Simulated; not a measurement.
# B4Ni4, a composed functional: a self-consistent calculation at fixed positions

Program: an electronic-structure code (development build), plane waves with its own PAW datasets. The cell is a known structure type with other elements put in, at an estimated volume. It was generated, and needn't be a real material.

## Input

Lengths are in Å, energies in eV and positions fractional. Keys for the starting density, mixing and convergence are left out.

```yaml
crystal:
  lattice:
    - [3.965193, 0.0, 0.0]
    - [0.0, 3.965193, 0.0]
    - [0.0, 0.0, 3.965193]
  atoms:
    - { symbol: B, position: [0.84, 0.84, 0.84] }
    - { symbol: B, position: [0.66, 0.16, 0.34] }
    - { symbol: B, position: [0.34, 0.66, 0.16] }
    - { symbol: B, position: [0.16, 0.34, 0.66] }
    - { symbol: Ni, position: [0.14, 0.14, 0.14] }
    - { symbol: Ni, position: [0.36, 0.86, 0.64] }
    - { symbol: Ni, position: [0.64, 0.36, 0.86] }
    - { symbol: Ni, position: [0.86, 0.64, 0.36] }
kpoints:
  mp_grid: { grid: [3, 3, 3], shift: [0, 0, 0] }
magnetization:
  spin_polarized: false
scf:
  occupations: { method: fermi_dirac }
hamiltonian:
  pseudopotentials: { kind: paw }
  xc:
    exchange: pbe
    correlation: pbe
    exx: [{ coeff: 0.31, omega: 0.742 }, { coeff: 0.045 }]
basis:
  ecutwfc: 420
```

## Result

The hybrid ran on the mesh above. Its free energy and density were then corrected to a 5×5×5 mesh, by adding the change that a PBE run showed between the two meshes.

- Free energy: -23973.5954 eV per cell, -2996.6994 eV per atom (its zero depends on the PAW datasets)
- Valence electrons: 84
- k-points at the start of the run: 4
- Spin: not polarised

Electrons near each atom are the smooth valence density's integral over a sphere (radii in Å: B 1.15, Ni 1.38). The spheres may overlap, only waves up to 11 Å⁻¹ are summed, and the values aren't ionic charges.

| Atom | Electrons |
|---|---|
| B 1 | 2.90 |
| B 2 | 2.90 |
| B 3 | 2.90 |
| B 4 | 2.90 |
| Ni 5 | 18.83 |
| Ni 6 | 18.83 |
| Ni 7 | 18.83 |
| Ni 8 | 18.83 |

Long-wave Fourier components of the smooth valence density, as the integral over the cell of the density times exp(-iG·r), in electrons:

| h k l | d, Å | Re | Im |
|---|---|---|---|
| 0 1 1 | 2.804 | 0.00 | -23.9 |
| 0 1 -1 | 2.804 | 0.00 | -23.9 |
| 1 0 1 | 2.804 | 0.00 | -23.9 |
| 1 0 -1 | 2.804 | 0.00 | 23.9 |
| 1 1 0 | 2.804 | 0.00 | -23.9 |
| 1 -1 0 | 2.804 | 0.00 | -23.9 |
| 1 1 1 | 2.289 | 12.5 | 19.5 |
| 1 1 -1 | 2.289 | 12.5 | -19.5 |
| 1 -1 1 | 2.289 | 12.5 | -19.5 |
| 1 -1 -1 | 2.289 | 12.5 | 19.5 |
| 0 0 2 | 1.983 | -8.53 | 0.00 |
| 0 2 0 | 1.983 | -8.53 | 0.00 |
| 2 0 0 | 1.983 | -8.53 | 0.00 |
| 0 1 2 | 1.773 | 0.00 | -23.1 |

This state isn't known to be the ground state. Spin polarisation was switched off, and a magnetic state may lie much lower.
